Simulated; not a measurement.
# Bi2Eu6, r2SCAN: a self-consistent calculation at fixed positions

Program: an electronic-structure code (development build), plane waves with its own PAW datasets. The cell is a known structure type with other elements put in, then strained and with its atoms displaced. It was generated, and needn't be a real material.

## Input

Lengths are in Å, energies in eV and positions fractional. Keys for the starting density, mixing and convergence are left out.

```yaml
crystal:
  lattice:
    - [6.17311, -0.094018, 0.020138]
    - [-3.167977, 5.371891, 0.174839]
    - [0.035688, 0.37839, 10.751436]
  atoms:
    - { symbol: Bi, position: [0.328872, 0.66275, 0.250441] }
    - { symbol: Bi, position: [0.672269, 0.335979, 0.743073] }
    - { symbol: Eu, position: [0.002408, 0.999982, 0.257271] }
    - { symbol: Eu, position: [0.023502, 0.022882, 0.747973] }
    - { symbol: Eu, position: [0.334143, 0.652092, 0.581267] }
    - { symbol: Eu, position: [0.677693, 0.330283, 0.084433] }
    - { symbol: Eu, position: [0.33574, 0.665015, 0.921422] }
    - { symbol: Eu, position: [0.665952, 0.335147, 0.416965] }
kpoints:
  mp_grid: { grid: [4, 4, 2], shift: [0.0, 0.5, 0.0] }
magnetization:
  spin_polarized: false
scf:
  occupations: { method: fermi_dirac }
  lower_state_search: standard
hamiltonian:
  pseudopotentials: { kind: paw }
  xc: r2scan
basis:
  ecutwfc: 500
```

## Result

- Free energy: -77459.3986 eV per cell, -9682.4248 eV per atom (its zero depends on the PAW datasets)
- Energy extrapolated to zero smearing: -77458.8692 eV per cell
- Valence electrons: 132
- k-points at the start of the run: 16
- Spin: not polarised

Electrons near each atom are the smooth valence density's integral over a sphere (radii in Å: Bi 1.40, Eu 1.40). The spheres may overlap, only waves up to 11 Å⁻¹ are summed, and the values aren't ionic charges.

| Atom | Electrons |
|---|---|
| Bi 1 | 12.84 |
| Bi 2 | 12.83 |
| Eu 3 | 14.64 |
| Eu 4 | 14.64 |
| Eu 5 | 14.67 |
| Eu 6 | 14.67 |
| Eu 7 | 14.66 |
| Eu 8 | 14.67 |

Long-wave Fourier components of the smooth valence density, as its integral over the cell times exp(-iG·r), in electrons:

| h k l | d, Å | Re | Im |
|---|---|---|---|
| 0 0 1 | 10.732 | -1.54 | -0.67 |
| 1 -1 0 | 5.409 | -11.6 | 1.16 |
| 0 0 2 | 5.366 | -23.1 | -0.45 |
| 0 1 0 | 5.313 | -13.6 | -2.84 |
| 1 0 0 | 5.266 | -10.8 | -1.63 |
| 0 1 1 | 4.900 | 0.20 | 0.53 |
| 1 -1 -1 | 4.887 | 0.50 | -0.42 |
| 1 0 1 | 4.808 | 3.98 | -0.33 |
| 1 -1 1 | 4.776 | -4.95 | 2.06 |
| 1 0 -1 | 4.652 | -3.70 | 0.18 |
| 0 1 -1 | 4.634 | 0.95 | 1.26 |
| 0 1 2 | 3.915 | -26.4 | 3.95 |
| 1 -1 -2 | 3.865 | -24.6 | -0.10 |
| 1 0 2 | 3.839 | -24.0 | 1.86 |

This state isn't known to be the ground state.
